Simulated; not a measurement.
# O8Y2Nb2, a composed functional: a self-consistent calculation at fixed positions

Program: an electronic-structure code (development build), plane waves with its own PAW datasets. The cell is strained, with displaced atoms. It was generated, and needn't be a real material.

## Input

Lengths are in Å, energies in eV and positions fractional. Keys for the starting density, mixing and convergence are left out.

```yaml
crystal:
  lattice:
    - [3.668613, 5.641306, 0.044564]
    - [3.654525, -5.632248, -0.023759]
    - [3.823533, -0.019019, -3.912744]
  atoms:
    - { symbol: O, position: [0.280802, 0.179993, 0.688117] }
    - { symbol: O, position: [0.809822, 0.736113, 0.803183] }
    - { symbol: O, position: [0.722357, 0.79844, 0.343908] }
    - { symbol: O, position: [0.195108, 0.284707, 0.162337] }
    - { symbol: "Y", position: [0.60252, 0.365568, 0.781442] }
    - { symbol: "Y", position: [0.395233, 0.654265, 0.219469] }
    - { symbol: Nb, position: [0.175891, 0.86609, 0.749682] }
    - { symbol: Nb, position: [0.866819, 0.182391, 0.219089] }
    - { symbol: O, position: [0.564686, 0.022219, 0.714313] }
    - { symbol: O, position: [0.99649, 0.429131, 0.787028] }
    - { symbol: O, position: [0.397439, 0.98678, 0.292605] }
    - { symbol: O, position: [0.013161, 0.587733, 0.221563] }
kpoints:
  mp_grid: { grid: [4, 4, 5], shift: [0.0, 0.0, 0.5] }
magnetization:
  spin_polarized: false
scf:
  occupations: { method: fermi_dirac }
  lower_state_search: "off"
hamiltonian:
  pseudopotentials: { kind: paw }
  xc: { exchange: { slater: 0.81, b88: 0.19 }, correlation: pbe }
basis:
  ecutwfc: 420
```

## Result

- Free energy: -20749.7341 eV per cell, -1729.1445 eV per atom (its zero depends on the PAW datasets)
- Energy extrapolated to zero smearing: -20749.7341 eV per cell
- Valence electrons: 96
- k-points at the start of the run: 42
- Spin: not polarised

Electrons near each atom are the smooth valence density's integral over a sphere (radii in Å: O 0.95, Y 1.40, Nb 1.40). The spheres may overlap, only waves up to 11 Å⁻¹ are summed, and the values aren't ionic charges.

| Atom | Electrons |
|---|---|
| O 1 | 5.73 |
| O 2 | 5.55 |
| O 3 | 5.55 |
| O 4 | 5.64 |
| Y 5 | 8.87 |
| Y 6 | 8.78 |
| Nb 7 | 12.08 |
| Nb 8 | 11.87 |
| O 9 | 5.66 |
| O 10 | 5.71 |
| O 11 | 5.69 |
| O 12 | 5.65 |

Long-wave Fourier components of the smooth valence density, as the integral over the cell of the density times exp(-iG·r), in electrons:

| h k l | d, Å | Re | Im |
|---|---|---|---|
| 1 -1 0 | 5.636 | -8.53 | -2.17 |
| 0 1 1 | 4.924 | -6.54 | -0.72 |
| 1 0 1 | 4.900 | 6.53 | -2.95 |
| 1 0 0 | 4.779 | 1.75 | -2.89 |
| 0 1 0 | 4.742 | 4.39 | -0.25 |
| 0 0 1 | 3.923 | 3.40 | 1.13 |
| 1 1 1 | 3.659 | 0.12 | -1.21 |
| 1 -1 -1 | 3.239 | -25.5 | 1.19 |
| 1 -1 1 | 3.202 | 24.3 | 3.13 |
| 1 -2 -1 | 3.104 | -4.64 | 1.04 |
| 2 -1 1 | 3.086 | 1.29 | -0.86 |
| 2 0 1 | 3.073 | 22.6 | -1.40 |
| 2 -1 0 | 3.071 | -9.08 | 4.37 |
| 0 2 1 | 3.065 | -22.4 | 5.19 |

This state isn't known to be the ground state.
